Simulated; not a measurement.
# O8H4PRb2, revPBE: a self-consistent calculation at fixed positions

Program: an electronic-structure code (development build), plane waves with its own PAW datasets. The cell is a crystal's, with a point defect. It was generated, and needn't be a real material.

## Input

Lengths are in Å, energies in eV and positions fractional. Keys for the starting density, mixing and convergence are left out.

```yaml
crystal:
  lattice:
    - [7.777117, -0.015855, 0.013455]
    - [-0.012791, 6.244224, -0.006619]
    - [-1.452939, -0.001842, 4.564277]
  atoms:
    - { symbol: O, position: [0.320799, 0.741028, 0.861266] }
    - { symbol: O, position: [0.675905, 0.239269, 0.152584] }
    - { symbol: H, position: [0.342556, 0.743883, 0.208219] }
    - { symbol: H, position: [0.640468, 0.250012, 0.78672] }
    - { symbol: P, position: [0.233687, 0.742631, 0.530406] }
    - { symbol: O, position: [0.386066, 0.744875, 0.380073] }
    - { symbol: O, position: [0.608176, 0.237914, 0.61753] }
    - { symbol: H, position: [0.996481, 0.501514, 0.514607] }
    - { symbol: H, position: [0.986026, 0.008629, 0.486833] }
    - { symbol: O, position: [0.127956, 0.551405, 0.419013] }
    - { symbol: O, position: [0.876786, 0.046305, 0.586153] }
    - { symbol: O, position: [0.866925, 0.439487, 0.591043] }
    - { symbol: O, position: [0.117332, 0.933569, 0.411483] }
    - { symbol: Rb, position: [0.262659, 0.240338, 0.022552] }
    - { symbol: Rb, position: [0.729891, 0.764481, 0.956612] }
kpoints:
  mp_grid: { grid: [3, 3, 4], shift: [0.0, 0.5, 0.0] }
magnetization:
  spin_polarized: false
scf:
  occupations: { method: fermi_dirac }
  lower_state_search: "off"
hamiltonian:
  pseudopotentials: { kind: paw }
  xc: revpbe
total_charge: 2
basis:
  ecutwfc: 420
```

## Result

- Free energy: -11905.4454 eV per cell, -793.6964 eV per atom (its zero depends on the PAW datasets)
- Energy extrapolated to zero smearing: -11905.1471 eV per cell
- Valence electrons: 73
- k-points at the start of the run: 19
- Spin: not polarised

Electrons near each atom are the smooth valence density's integral over a sphere (radii in Å: O 0.95, H 0.66, P 1.39, Rb 1.40). The spheres may overlap, only waves up to 11 Å⁻¹ are summed, and the values aren't ionic charges.

| Atom | Electrons |
|---|---|
| O 1 | 5.77 |
| O 2 | 5.06 |
| H 3 | 1.67 |
| H 4 | 1.70 |
| P 5 | 10.30 |
| O 6 | 6.16 |
| O 7 | 5.63 |
| H 8 | 0.72 |
| H 9 | 0.87 |
| O 10 | 5.91 |
| O 11 | 5.30 |
| O 12 | 5.22 |
| O 13 | 5.85 |
| Rb 14 | 7.41 |
| Rb 15 | 7.41 |

Long-wave Fourier components of the smooth valence density, as its integral over the cell times exp(-iG·r), in electrons:

| h k l | d, Å | Re | Im |
|---|---|---|---|
| 1 0 0 | 7.415 | 1.77 | -4.04 |
| 0 1 0 | 6.244 | 1.17 | 4.16 |
| 1 -1 0 | 4.787 | -13.0 | 1.18 |
| 1 1 0 | 4.766 | 13.2 | 2.09 |
| 0 0 1 | 4.567 | -11.1 | 1.11 |
| 1 0 -1 | 4.549 | -4.55 | 2.25 |
| 2 0 0 | 3.707 | -15.9 | -0.98 |
| 0 1 -1 | 3.690 | -0.31 | -1.97 |
| 0 1 1 | 3.682 | 1.84 | -2.48 |
| 1 -1 -1 | 3.678 | 15.4 | 0.48 |
| 1 1 -1 | 3.676 | -15.8 | -0.48 |
| 1 0 1 | 3.451 | -17.8 | 1.41 |
| 2 0 -1 | 3.429 | -5.67 | 1.74 |
| 2 -1 0 | 3.194 | 9.19 | 1.56 |

This state isn't known to be the ground state.
